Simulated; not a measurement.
# Nb6Sb2, r2SCAN: a self-consistent calculation at fixed positions

Program: an electronic-structure code (development build), plane waves with its own PAW datasets. The cell matches entry 1538942 of the Crystallography Open Database, at 0.986 times its volume per atom.

## Input

Lengths are in Å, energies in eV and positions fractional. Keys for the starting density, mixing and convergence are left out.

```yaml
crystal:
  lattice:
    - [5.23443883, 0.0, 0.0]
    - [0.0, 5.23443883, 0.0]
    - [0.0, 0.0, 5.23443883]
  atoms:
    - { symbol: Nb, position: [0.25, 0.0, 0.5] }
    - { symbol: Nb, position: [0.5, 0.75, 0.0] }
    - { symbol: Nb, position: [0.75, 0.0, 0.5] }
    - { symbol: Nb, position: [0.5, 0.25, 0.0] }
    - { symbol: Nb, position: [0.0, 0.5, 0.75] }
    - { symbol: Nb, position: [0.0, 0.5, 0.25] }
    - { symbol: Sb, position: [0.0, 0.0, 0.0] }
    - { symbol: Sb, position: [0.5, 0.5, 0.5] }
kpoints:
  mp_grid: { grid: [4, 4, 4], shift: [0.0, 0.0, 0.0] }
magnetization:
  spin_polarized: false
scf:
  occupations: { method: gaussian, width: 0.0114 }
hamiltonian:
  pseudopotentials: { kind: paw }
  xc: r2scan
basis:
  ecutwfc: 500
```

## Result

- Free energy: -40382.8795 eV per cell, -5047.8599 eV per atom (its zero depends on the PAW datasets)
- Energy extrapolated to zero smearing: -40382.8793 eV per cell
- Valence electrons: 108
- k-points at the start of the run: 10
- Spin: not polarised

Electrons near each atom are the smooth valence density's integral over a sphere (radii in Å: Nb 1.40, Sb 1.40). The spheres may overlap, only waves up to 11 Å⁻¹ are summed, and the values aren't ionic charges.

| Atom | Electrons |
|---|---|
| Nb 1 | 11.52 |
| Nb 2 | 11.52 |
| Nb 3 | 11.52 |
| Nb 4 | 11.52 |
| Nb 5 | 11.52 |
| Nb 6 | 11.52 |
| Sb 7 | 13.47 |
| Sb 8 | 13.47 |

Long-wave Fourier components of the smooth valence density, as its integral over the cell times exp(-iG·r), in electrons:

| h k l | d, Å | Re | Im |
|---|---|---|---|
| 0 1 1 | 3.701 | 3.95 | 0.00 |
| 0 1 -1 | 3.701 | 3.95 | 0.00 |
| 1 0 1 | 3.701 | 3.95 | 0.00 |
| 1 0 -1 | 3.701 | 3.95 | 0.00 |
| 1 1 0 | 3.701 | 3.95 | 0.00 |
| 1 -1 0 | 3.701 | 3.95 | 0.00 |
| 0 0 2 | 2.617 | 27.2 | 0.00 |
| 0 2 0 | 2.617 | 27.2 | 0.00 |
| 2 0 0 | 2.617 | 27.2 | 0.00 |
| 0 1 2 | 2.341 | 19.2 | 0.00 |
| 0 1 -2 | 2.341 | 19.2 | 0.00 |
| 0 2 1 | 2.341 | -19.2 | 0.00 |
| 0 2 -1 | 2.341 | -19.2 | 0.00 |
| 1 0 2 | 2.341 | -19.2 | 0.00 |

This state isn't known to be the ground state.
